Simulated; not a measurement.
# Cl6Ga2, PBE: a self-consistent calculation at fixed positions

Program: an electronic-structure code (development build), plane waves with its own PAW datasets. The cell is strained, with displaced atoms. It was generated, and needn't be a real material.

## Input

Lengths are in Å, energies in eV and positions fractional. Keys for the starting density, mixing and convergence are left out.

```yaml
crystal:
  lattice:
    - [-0.072949, 6.76761, 0.042722]
    - [6.032907, -3.447379, 0.067635]
    - [-1.989793, 3.367924, -5.723762]
  atoms:
    - { symbol: Cl, position: [0.741058, 0.986542, 0.007507] }
    - { symbol: Cl, position: [0.278564, 0.007731, 0.992332] }
    - { symbol: Cl, position: [0.311069, 0.164558, 0.544045] }
    - { symbol: Cl, position: [0.655067, 0.817612, 0.441287] }
    - { symbol: Cl, position: [0.181086, 0.572937, 0.172582] }
    - { symbol: Cl, position: [0.828184, 0.418597, 0.804452] }
    - { symbol: Ga, position: [0.353429, 0.924555, 0.23085] }
    - { symbol: Ga, position: [0.638877, 0.090844, 0.78617] }
kpoints:
  mp_grid: { grid: [3, 3, 3], shift: [0.0, 0.5, 0.5] }
magnetization:
  spin_polarized: false
scf:
  occupations: { method: fermi_dirac }
  lower_state_search: "off"
hamiltonian:
  pseudopotentials: { kind: paw }
  xc: pbe
basis:
  ecutwfc: 420
```

## Result

- Free energy: -14050.6789 eV per cell, -1756.3349 eV per atom (its zero depends on the PAW datasets)
- Energy extrapolated to zero smearing: -14050.6789 eV per cell
- Valence electrons: 68
- k-points at the start of the run: 14
- Spin: not polarised

Electrons near each atom are the smooth valence density's integral over a sphere (radii in Å: Cl 1.28, Ga 1.40). The spheres may overlap, only waves up to 11 Å⁻¹ are summed, and the values aren't ionic charges.

| Atom | Electrons |
|---|---|
| Cl 1 | 6.24 |
| Cl 2 | 6.35 |
| Cl 3 | 6.39 |
| Cl 4 | 6.23 |
| Cl 5 | 6.33 |
| Cl 6 | 6.40 |
| Ga 7 | 12.91 |
| Ga 8 | 12.84 |

Long-wave Fourier components of the smooth valence density, as its integral over the cell times exp(-iG·r), in electrons:

| h k l | d, Å | Re | Im |
|---|---|---|---|
| 0 0 1 | 5.715 | 8.95 | -0.42 |
| 0 1 0 | 5.647 | 25.9 | -0.65 |
| 1 -1 1 | 5.605 | -12.6 | -0.45 |
| 1 0 0 | 5.553 | -15.7 | -0.92 |
| 0 1 -1 | 4.930 | -13.1 | 0.43 |
| 1 -1 0 | 4.905 | -23.5 | -0.53 |
| 1 0 1 | 4.794 | -18.9 | 1.47 |
| 1 0 -1 | 3.480 | 21.0 | 0.36 |
| 0 1 1 | 3.475 | 19.8 | -1.19 |
| 1 -2 1 | 3.474 | -5.75 | -0.42 |
| 1 -1 2 | 3.464 | 22.6 | 0.18 |
| 1 1 0 | 3.410 | -12.2 | -1.19 |
| 2 -1 1 | 3.383 | 26.5 | 3.46 |
| 0 1 -2 | 2.986 | -2.84 | -1.35 |

This state isn't known to be the ground state.
